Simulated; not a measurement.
# ReBr, PBE: a self-consistent calculation at fixed positions

Program: an electronic-structure code (development build), plane waves with its own PAW datasets. The cell is a known structure type with other elements put in, at an estimated volume. It was generated, and needn't be a real material.

## Input

Lengths are in Å, energies in eV and positions fractional. Keys for the starting density, mixing and convergence are left out.

```yaml
crystal:
  lattice:
    - [0.0, 2.875683, 2.875683]
    - [2.875683, 0.0, 2.875683]
    - [2.875683, 2.875683, 0.0]
  atoms:
    - { symbol: Re, position: [0.0, 0.0, 0.0] }
    - { symbol: Br, position: [0.5, 0.5, 0.5] }
kpoints:
  mp_grid: { grid: [5, 5, 5], shift: [0.0, 0.0, 0.0] }
magnetization:
  spin_polarized: false
scf:
  occupations: { method: fermi_dirac, width: 0.0372 }
  lower_state_search: "off"
hamiltonian:
  pseudopotentials: { kind: paw }
  xc: pbe
basis:
  ecutwfc: 420
```

## Result

- Free energy: -13645.8154 eV per cell, -6822.9077 eV per atom (its zero depends on the PAW datasets)
- Energy extrapolated to zero smearing: -13645.8002 eV per cell
- Valence electrons: 22
- k-points at the start of the run: 10
- Spin: not polarised

Electrons near each atom are the smooth valence density's integral over a sphere (radii in Å: Re 1.40, Br 1.40). The spheres may overlap, only waves up to 11 Å⁻¹ are summed, and the values aren't ionic charges.

| Atom | Electrons |
|---|---|
| Re 1 | 13.17 |
| Br 2 | 6.04 |

Long-wave Fourier components of the smooth valence density, as its integral over the cell times exp(-iG·r), in electrons:

| h k l | d, Å | Re | Im |
|---|---|---|---|
| 0 0 1 | 3.321 | 5.81 | 0.00 |
| 0 1 0 | 3.321 | 5.81 | 0.00 |
| 1 0 0 | 3.321 | 5.81 | 0.00 |
| 1 1 1 | 3.321 | 5.81 | 0.00 |
| 0 1 1 | 2.876 | 10.3 | 0.00 |
| 1 0 1 | 2.876 | 10.3 | 0.00 |
| 1 1 0 | 2.876 | 10.3 | 0.00 |
| 0 1 -1 | 2.033 | 5.60 | 0.00 |
| 1 0 -1 | 2.033 | 5.60 | 0.00 |
| 1 1 2 | 2.033 | 5.60 | 0.00 |
| 1 2 1 | 2.033 | 5.60 | 0.00 |
| 1 -1 0 | 2.033 | 5.60 | 0.00 |
| 2 1 1 | 2.033 | 5.60 | 0.00 |
| 0 1 2 | 1.734 | 3.19 | 0.00 |

This state isn't known to be the ground state.
